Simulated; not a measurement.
# Si4N6Na2, r2SCAN: a self-consistent calculation at fixed positions

Program: an electronic-structure code (development build), plane waves with its own PAW datasets. The cell is a slab in vacuum. It was generated, and needn't be a real material.

## Input

Lengths are in Å, energies in eV and positions fractional. Keys for the starting density, mixing and convergence are left out.

```yaml
crystal:
  lattice:
    - [5.481327, 0.0, 0.0]
    - [2.712365, -6.815309, 0.0]
    - [0.0, 0.0, 19.80233096]
  atoms:
    - { symbol: Si, position: [0.551909, 0.426032, 0.56998977] }
    - { symbol: Si, position: [0.762627, 0.683462, 0.47891457] }
    - { symbol: Si, position: [0.106206, 0.276352, 0.50588874] }
    - { symbol: Si, position: [0.203424, 0.828594, 0.53503687] }
    - { symbol: "N", position: [0.521374, 0.657944, 0.5150889] }
    - { symbol: "N", position: [0.874303, 0.327955, 0.57477792] }
    - { symbol: "N", position: [0.958435, 0.436088, 0.43968183] }
    - { symbol: "N", position: [0.166032, 0.067588, 0.48356089] }
    - { symbol: "N", position: [0.953015, 0.77566, 0.51897729] }
    - { symbol: "N", position: [0.389421, 0.334178, 0.53970191] }
    - { symbol: Na, position: [0.702435, 0.105508, 0.46195749] }
    - { symbol: Na, position: [0.368795, 0.508076, 0.42522208] }
kpoints:
  mp_grid: { grid: [4, 3, 1], shift: [0.5, 0.0, 0.0] }
magnetization:
  spin_polarized: false
scf:
  occupations: { method: fermi_dirac }
hamiltonian:
  pseudopotentials: { kind: paw }
  xc: r2scan
basis:
  ecutwfc: 500
```

## Result

- Free energy: -7841.2879 eV per cell, -653.4407 eV per atom (its zero depends on the PAW datasets)
- Energy extrapolated to zero smearing: -7841.2192 eV per cell
- Valence electrons: 64
- k-points at the start of the run: 6
- Spin: not polarised

Electrons near each atom are the smooth valence density's integral over a sphere (radii in Å: Si 1.40, N 1.02, Na 1.40). The spheres may overlap, only waves up to 11 Å⁻¹ are summed, and the values aren't ionic charges.

| Atom | Electrons |
|---|---|
| Si 1 | 5.78 |
| Si 2 | 5.29 |
| Si 3 | 5.90 |
| Si 4 | 4.69 |
| N 5 | 5.30 |
| N 6 | 5.02 |
| N 7 | 4.92 |
| N 8 | 5.11 |
| N 9 | 5.24 |
| N 10 | 5.28 |
| Na 11 | 8.29 |
| Na 12 | 8.29 |

Long-wave Fourier components of the smooth valence density, as its integral over the cell times exp(-iG·r), in electrons:

| h k l | d, Å | Re | Im |
|---|---|---|---|
| 0 0 1 | 19.802 | -60.3 | -1.70 |
| 0 0 2 | 9.901 | 50.1 | 3.28 |
| 0 1 0 | 6.815 | -11.2 | -7.35 |
| 0 0 3 | 6.601 | -36.1 | -4.52 |
| 0 1 1 | 6.444 | 10.1 | 7.43 |
| 0 1 -1 | 6.444 | 8.91 | 5.47 |
| 0 1 2 | 5.614 | -5.72 | -5.49 |
| 0 1 -2 | 5.614 | -4.32 | -2.53 |
| 1 0 0 | 5.093 | -0.35 | 0.70 |
| 1 1 0 | 5.078 | 7.49 | 3.21 |
| 0 0 4 | 4.951 | 21.2 | 5.11 |
| 1 0 1 | 4.932 | -1.05 | 0.23 |
| 1 0 -1 | 4.932 | 1.58 | -1.65 |
| 1 1 1 | 4.919 | -3.63 | -2.82 |

This state isn't known to be the ground state.
